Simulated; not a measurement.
# CH3, r2SCAN: a self-consistent calculation at fixed positions

Program: an electronic-structure code (development build), plane waves with its own PAW datasets. The system is an isolated atom, molecule or cluster in a periodic box.

## Input

Lengths are in Å, energies in eV and positions fractional. Keys for the starting density, mixing and convergence are left out.

```yaml
crystal:
  lattice:
    - [10.72592, 0.0, 0.0]
    - [0.0, 10.298454, 0.0]
    - [0.0, 0.0, 9.346263]
  atoms:
    - { symbol: C, position: [0.499103918, 0.514209886, 0.469066815], spin: 1.0 }
    - { symbol: H, position: [0.468503831, 0.421505415, 0.509331565] }
    - { symbol: H, position: [0.422892957, 0.578494585, 0.477449582] }
    - { symbol: H, position: [0.577107043, 0.547710817, 0.530933185] }
kpoints:
  mp_grid: { grid: [1, 1, 1], shift: [0.0, 0.0, 0.0] }
magnetization:
  spin_polarized: true
scf:
  occupations: { method: fermi_dirac, width: 0.0154 }
hamiltonian:
  pseudopotentials: { kind: paw }
  xc: r2scan
basis:
  ecutwfc: 500
```

## Result

- Free energy: -298.0592 eV per cell, -74.5148 eV per atom (its zero depends on the PAW datasets)
- Energy extrapolated to zero smearing: -298.0592 eV per cell
- Valence electrons: 7
- k-points at the start of the run: 1
- Spin: collinear
- Total spin moment of the cell: about 1.0 μB

Electrons near each atom are the smooth valence density's integral over a sphere (radii in Å: C 1.06, H 0.66). The spheres may overlap, only waves up to 11 Å⁻¹ are summed, and the values aren't ionic charges. The spin moments are the program's own, from other spheres that don't overlap.

| Atom | Electrons | Spin moment, μB |
|---|---|---|
| C 1 | 4.26 | 0.17 |
| H 2 | 0.89 | 0.00 |
| H 3 | 0.92 | 0.00 |
| H 4 | 0.89 | 0.00 |

Long-wave Fourier components of the smooth valence density, as its integral over the cell times exp(-iG·r), in electrons:

| h k l | d, Å | Re | Im |
|---|---|---|---|
| 1 0 0 | 10.726 | -6.50 | -0.19 |
| 0 1 0 | 10.299 | -6.43 | 0.62 |
| 0 0 1 | 9.346 | -6.52 | -0.69 |
| 1 1 0 | 7.429 | 5.97 | -0.39 |
| 1 -1 0 | 7.429 | 5.98 | 0.67 |
| 1 0 1 | 7.046 | 5.94 | 0.84 |
| 1 0 -1 | 7.046 | 6.18 | -0.47 |
| 0 1 1 | 6.921 | 6.08 | 0.07 |
| 0 1 -1 | 6.921 | 5.89 | -1.21 |
| 1 1 1 | 5.815 | -5.55 | -0.31 |
| 1 1 -1 | 5.815 | -5.58 | 1.01 |
| 1 -1 1 | 5.815 | -5.38 | -1.19 |
| 1 -1 -1 | 5.815 | -5.78 | -0.06 |
| 2 0 0 | 5.363 | 5.20 | 0.35 |

This state isn't known to be the ground state.
